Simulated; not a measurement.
# F6KYBi2, r2SCAN: a self-consistent calculation at fixed positions

Program: an electronic-structure code (development build), plane waves with its own PAW datasets. The cell is disordered. It was generated, and needn't be a real material.

## Input

Lengths are in Å, energies in eV and positions fractional. Keys for the starting density, mixing and convergence are left out.

```yaml
crystal:
  lattice:
    - [5.932413, -0.712516, 0.32551]
    - [-0.054513, 5.856717, 0.497975]
    - [0.215362, -0.530798, 5.885598]
  atoms:
    - { symbol: F, position: [0.654164, 0.200911, 0.612819] }
    - { symbol: F, position: [0.02076, 0.044959, 0.693951] }
    - { symbol: F, position: [0.79463, 0.367106, 0.870837] }
    - { symbol: F, position: [0.27768, 0.944945, 0.87251] }
    - { symbol: F, position: [0.352694, 0.956307, 0.17487] }
    - { symbol: F, position: [0.260686, 0.278421, 0.724588] }
    - { symbol: K, position: [0.395579, 0.452537, 0.155752] }
    - { symbol: "Y", position: [0.858346, 0.008295, 0.156308] }
    - { symbol: Bi, position: [0.084789, 0.632639, 0.641711] }
    - { symbol: Bi, position: [0.600159, 0.772662, 0.659241] }
kpoints:
  mp_grid: { grid: [3, 3, 3], shift: [0.0, 0.5, 0.0] }
magnetization:
  spin_polarized: false
scf:
  occupations: { method: fermi_dirac }
  lower_state_search: "off"
hamiltonian:
  pseudopotentials: { kind: paw }
  xc: r2scan
basis:
  ecutwfc: 500
```

## Result

- Free energy: -35078.7114 eV per cell, -3507.8711 eV per atom (its zero depends on the PAW datasets)
- Energy extrapolated to zero smearing: -35078.6506 eV per cell
- Valence electrons: 92
- k-points at the start of the run: 14
- Spin: not polarised

Electrons near each atom are the smooth valence density's integral over a sphere (radii in Å: F 0.96, K 1.40, Y 1.40, Bi 1.40). The spheres may overlap, only waves up to 11 Å⁻¹ are summed, and the values aren't ionic charges.

| Atom | Electrons |
|---|---|
| F 1 | 6.62 |
| F 2 | 6.65 |
| F 3 | 6.65 |
| F 4 | 6.67 |
| F 5 | 6.65 |
| F 6 | 6.63 |
| K 7 | 7.81 |
| Y 8 | 8.40 |
| Bi 9 | 12.57 |
| Bi 10 | 12.66 |

Long-wave Fourier components of the smooth valence density, as its integral over the cell times exp(-iG·r), in electrons:

| h k l | d, Å | Re | Im |
|---|---|---|---|
| 1 0 0 | 5.908 | -1.17 | -4.50 |
| 0 0 1 | 5.883 | -1.86 | 27.8 |
| 0 1 0 | 5.833 | 10.3 | 2.95 |
| 1 -1 0 | 4.433 | -2.20 | 1.93 |
| 1 0 1 | 4.397 | -2.88 | 3.30 |
| 0 1 1 | 4.157 | 3.28 | -9.67 |
| 0 1 -1 | 4.128 | 5.60 | -3.12 |
| 1 0 -1 | 3.973 | -1.35 | -11.8 |
| 1 1 0 | 3.916 | 4.37 | -0.66 |
| 1 -1 1 | 3.667 | 4.63 | -9.80 |
| 1 -1 -1 | 3.426 | -1.37 | -0.56 |
| 1 1 1 | 3.374 | 13.1 | -15.8 |
| 1 1 -1 | 3.157 | 0.01 | -4.65 |
| 2 0 0 | 2.954 | -7.27 | 0.42 |

This state isn't known to be the ground state.
